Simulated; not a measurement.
# Sn2AuCo2, r2SCAN: a self-consistent calculation at fixed positions

Program: an electronic-structure code (development build), plane waves with its own PAW datasets. The cell is a known structure type with other elements put in, then strained and with its atoms displaced. It was generated, and needn't be a real material.

## Input

Lengths are in Å, energies in eV and positions fractional. Keys for the starting density, mixing and convergence are left out.

```yaml
crystal:
  lattice:
    - [0.059908, 4.167589, 0.063054]
    - [4.196926, 0.059908, -0.01936]
    - [2.153432, 2.032277, -5.461874]
  atoms:
    - { symbol: Sn, position: [0.366618, 0.385797, 0.266683] }
    - { symbol: Sn, position: [0.588773, 0.605581, 0.770261] }
    - { symbol: Au, position: [0.970303, 0.02854, 0.006095] }
    - { symbol: Co, position: [0.77458, 0.251869, 0.488199] }
    - { symbol: Co, position: [0.196744, 0.736232, 0.533453] }
kpoints:
  mp_grid: { grid: [5, 5, 4], shift: [0.0, 0.5, 0.0] }
magnetization:
  spin_polarized: false
scf:
  occupations: { method: fermi_dirac }
  lower_state_search: "off"
hamiltonian:
  pseudopotentials: { kind: paw }
  xc: r2scan
basis:
  ecutwfc: 500
```

## Result

- Free energy: -35500.8317 eV per cell, -7100.1663 eV per atom (its zero depends on the PAW datasets)
- Energy extrapolated to zero smearing: -35500.7693 eV per cell
- Valence electrons: 81
- k-points at the start of the run: 51
- Spin: not polarised

Electrons near each atom are the smooth valence density's integral over a sphere (radii in Å: Sn 1.40, Au 1.40, Co 1.39). The spheres may overlap, only waves up to 11 Å⁻¹ are summed, and the values aren't ionic charges.

| Atom | Electrons |
|---|---|
| Sn 1 | 12.52 |
| Sn 2 | 12.47 |
| Au 3 | 17.65 |
| Co 4 | 16.69 |
| Co 5 | 16.68 |

Long-wave Fourier components of the smooth valence density, as its integral over the cell times exp(-iG·r), in electrons:

| h k l | d, Å | Re | Im |
|---|---|---|---|
| 0 0 1 | 5.482 | -13.9 | 1.42 |
| 1 0 0 | 3.933 | 5.80 | 1.14 |
| 0 1 1 | 3.931 | -1.50 | -1.85 |
| 0 1 0 | 3.906 | -2.68 | -3.00 |
| 1 0 1 | 3.855 | -1.70 | 1.71 |
| 1 1 1 | 2.999 | 2.84 | -1.03 |
| 1 -1 0 | 2.914 | 2.11 | 4.64 |
| 1 0 -1 | 2.789 | 11.0 | 3.45 |
| 0 1 2 | 2.769 | 27.4 | -5.66 |
| 0 1 -1 | 2.742 | 24.6 | 0.29 |
| 0 0 2 | 2.741 | 19.0 | -0.49 |
| 1 0 2 | 2.707 | 20.7 | 0.21 |
| 1 1 0 | 2.648 | 35.3 | 3.36 |
| 1 1 2 | 2.615 | 31.3 | -0.76 |

This state isn't known to be the ground state.
